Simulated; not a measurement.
# Sc4SbHg, r2SCAN: a self-consistent calculation at fixed positions

Program: an electronic-structure code (development build), plane waves with its own PAW datasets. The cell is a crystal's, with a point defect. It was generated, and needn't be a real material.

## Input

Lengths are in Å, energies in eV and positions fractional. Keys for the starting density, mixing and convergence are left out.

```yaml
crystal:
  lattice:
    - [4.294665, -0.062604, 0.04007]
    - [-0.062604, 4.243737, -0.037252]
    - [0.074354, -0.069125, 8.00122]
  atoms:
    - { symbol: Sc, position: [0.751519, 0.245544, 0.003925] }
    - { symbol: Sc, position: [0.245819, 0.75413, 0.997207] }
    - { symbol: Sc, position: [0.252214, 0.254215, 0.344971] }
    - { symbol: Sc, position: [0.744412, 0.741108, 0.654769] }
    - { symbol: Sb, position: [0.25054, 0.259337, 0.722013] }
    - { symbol: Hg, position: [0.750598, 0.732154, 0.280154] }
kpoints:
  mp_grid: { grid: [4, 4, 3], shift: [0.5, 0.5, 0.5] }
magnetization:
  spin_polarized: false
scf:
  occupations: { method: fermi_dirac }
  lower_state_search: "off"
hamiltonian:
  pseudopotentials: { kind: paw }
  xc: r2scan
basis:
  ecutwfc: 500
```

## Result

- Free energy: -28892.8739 eV per cell, -4815.4790 eV per atom (its zero depends on the PAW datasets)
- Energy extrapolated to zero smearing: -28892.7620 eV per cell
- Valence electrons: 79
- k-points at the start of the run: 24
- Spin: not polarised

Electrons near each atom are the smooth valence density's integral over a sphere (radii in Å: Sc 1.40, Sb 1.40, Hg 1.40). The spheres may overlap, only waves up to 11 Å⁻¹ are summed, and the values aren't ionic charges.

| Atom | Electrons |
|---|---|
| Sc 1 | 9.49 |
| Sc 2 | 9.50 |
| Sc 3 | 9.29 |
| Sc 4 | 9.34 |
| Sb 5 | 13.31 |
| Hg 6 | 18.75 |

Long-wave Fourier components of the smooth valence density, as its integral over the cell times exp(-iG·r), in electrons:

| h k l | d, Å | Re | Im |
|---|---|---|---|
| 0 0 1 | 7.999 | 2.86 | -4.86 |
| 1 0 0 | 4.293 | -0.09 | 4.43 |
| 0 1 0 | 4.242 | -2.65 | 4.34 |
| 0 0 2 | 4.000 | -14.5 | 1.79 |
| 1 0 1 | 3.812 | 13.4 | -1.18 |
| 0 1 -1 | 3.774 | -10.9 | -1.74 |
| 1 0 -1 | 3.754 | -12.3 | -0.72 |
| 0 1 1 | 3.721 | 13.2 | -0.09 |
| 1 -1 0 | 3.062 | 21.8 | -1.11 |
| 1 1 0 | 2.974 | -21.2 | -1.01 |
| 1 0 2 | 2.953 | 4.51 | -3.00 |
| 0 1 -2 | 2.935 | -0.88 | -2.91 |
| 1 0 -2 | 2.900 | -3.82 | -3.25 |
| 0 1 2 | 2.886 | 5.34 | -3.21 |

This state isn't known to be the ground state.
